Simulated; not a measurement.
# CaMg2As2, a composed functional: a self-consistent calculation at fixed positions

Program: an electronic-structure code (development build), plane waves with its own PAW datasets. The cell is a slab in vacuum. It was generated, and needn't be a real material.

## Input

Lengths are in Å, energies in eV and positions fractional. Keys for the starting density, mixing and convergence are left out.

```yaml
crystal:
  lattice:
    - [7.232997, 0.0, 0.0]
    - [-0.011691, 4.466255, 0.0]
    - [0.0, 0.0, 13.263939]
  atoms:
    - { symbol: Ca, position: [0.047435, 0.386424, 0.23651] }
    - { symbol: Mg, position: [0.629782, 0.412138, 0.053591] }
    - { symbol: Mg, position: [0.383218, 0.907835, 0.144134] }
    - { symbol: As, position: [0.228979, 0.448157, 0.052559] }
    - { symbol: As, position: [0.728697, 0.963298, 0.151078] }
kpoints:
  mp_grid: { grid: [3, 4, 1], shift: [0.0, 0.0, 0.0] }
magnetization:
  spin_polarized: false
scf:
  occupations: { method: fermi_dirac }
  lower_state_search: "off"
hamiltonian:
  pseudopotentials: { kind: paw }
  xc:
    exchange: { pbe: { weight: 1.0, kappa: 0.53, mu: 0.1257 } }
    correlation: { pbe: { weight: 1.0, beta: 0.065 } }
basis:
  ecutwfc: 420
```

## Result

- Free energy: -15221.3303 eV per cell, -3044.2661 eV per atom (its zero depends on the PAW datasets)
- Energy extrapolated to zero smearing: -15221.3048 eV per cell
- Valence electrons: 60
- k-points at the start of the run: 7
- Spin: not polarised

Electrons near each atom are the smooth valence density's integral over a sphere (radii in Å: Ca 1.40, Mg 1.40, As 1.40). The spheres may overlap, only waves up to 11 Å⁻¹ are summed, and the values aren't ionic charges.

| Atom | Electrons |
|---|---|
| Ca 1 | 8.37 |
| Mg 2 | 8.84 |
| Mg 3 | 8.98 |
| As 4 | 13.90 |
| As 5 | 14.02 |

Long-wave Fourier components of the smooth valence density, as its integral over the cell times exp(-iG·r), in electrons:

| h k l | d, Å | Re | Im |
|---|---|---|---|
| 0 0 1 | 13.264 | 38.6 | -37.1 |
| 1 0 0 | 7.233 | -4.92 | -2.00 |
| 0 0 2 | 6.632 | 2.91 | -37.7 |
| 1 0 1 | 6.350 | -6.58 | -2.50 |
| 1 0 -1 | 6.350 | -10.2 | -3.26 |
| 1 0 2 | 4.888 | -5.98 | 2.98 |
| 1 0 -2 | 4.888 | -10.3 | -14.8 |
| 0 1 0 | 4.466 | -5.00 | -5.57 |
| 0 0 3 | 4.421 | -10.4 | -17.3 |
| 0 1 1 | 4.233 | -8.18 | -7.34 |
| 0 1 -1 | 4.233 | -5.14 | -0.04 |
| 1 -1 0 | 3.805 | -6.16 | 19.8 |
| 1 1 0 | 3.796 | -9.72 | 9.22 |
| 1 0 3 | 3.772 | 1.34 | 3.37 |

This state isn't known to be the ground state.
